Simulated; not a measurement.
# Sn4Zr2, r2SCAN: a self-consistent calculation at fixed positions

Program: an electronic-structure code (development build), plane waves with its own PAW datasets. The cell is a known structure type with other elements put in, at an estimated volume, with no exact symmetry. It was generated, and needn't be a real material.

## Input

Lengths are in Å, energies in eV and positions fractional. Keys for the starting density, mixing and convergence are left out.

```yaml
crystal:
  lattice:
    - [4.19866657, 0.07399656, -0.10938925]
    - [1.95311855, -8.09108818, -0.10975382]
    - [0.10856124, -0.02765295, -4.05118285]
  atoms:
    - { symbol: Sn, position: [0.756235, 0.503537, 0.805554] }
    - { symbol: Sn, position: [0.264756, 0.490606, 0.309073] }
    - { symbol: Zr, position: [0.08512, 0.806848, 0.708869] }
    - { symbol: Zr, position: [0.905889, 0.241962, 0.271232] }
    - { symbol: Sn, position: [0.461873, 0.140388, 0.732165] }
    - { symbol: Sn, position: [0.590366, 0.89925, 0.290252] }
kpoints:
  mp_grid: { grid: [5, 3, 5], shift: [0.5, 0.5, 0.5] }
magnetization:
  spin_polarized: false
scf:
  occupations: { method: fermi_dirac, width: 0.0181 }
  lower_state_search: "off"
hamiltonian:
  pseudopotentials: { kind: paw }
  xc: r2scan
basis:
  ecutwfc: 500
```

## Result

- Free energy: -32545.7827 eV per cell, -5424.2971 eV per atom (its zero depends on the PAW datasets)
- Energy extrapolated to zero smearing: -32545.7816 eV per cell
- Valence electrons: 80
- k-points at the start of the run: 38
- Spin: not polarised

Electrons near each atom are the smooth valence density's integral over a sphere (radii in Å: Sn 1.40, Zr 1.40). The spheres may overlap, only waves up to 11 Å⁻¹ are summed, and the values aren't ionic charges.

| Atom | Electrons |
|---|---|
| Sn 1 | 12.44 |
| Sn 2 | 12.46 |
| Zr 3 | 9.96 |
| Zr 4 | 10.10 |
| Sn 5 | 12.47 |
| Sn 6 | 12.50 |

Long-wave Fourier components of the smooth valence density, as its integral over the cell times exp(-iG·r), in electrons:

| h k l | d, Å | Re | Im |
|---|---|---|---|
| 0 1 0 | 8.124 | -2.87 | -3.44 |
| 1 0 0 | 4.095 | -5.58 | 3.55 |
| 0 2 0 | 4.062 | 7.40 | 4.86 |
| 0 0 1 | 4.047 | -6.99 | 0.07 |
| 1 1 0 | 4.024 | -7.68 | 4.00 |
| 0 1 1 | 3.644 | -4.69 | -0.52 |
| 0 1 -1 | 3.601 | -1.56 | -1.67 |
| 1 -1 0 | 3.375 | -10.6 | -0.64 |
| 1 2 0 | 3.259 | -13.2 | 5.10 |
| 1 0 1 | 2.950 | -1.95 | 4.93 |
| 1 1 1 | 2.935 | 2.49 | -4.88 |
| 0 2 1 | 2.889 | 13.5 | -4.60 |
| 0 2 -1 | 2.845 | -10.9 | -0.04 |
| 1 0 -1 | 2.812 | 4.01 | 5.08 |

This state isn't known to be the ground state.
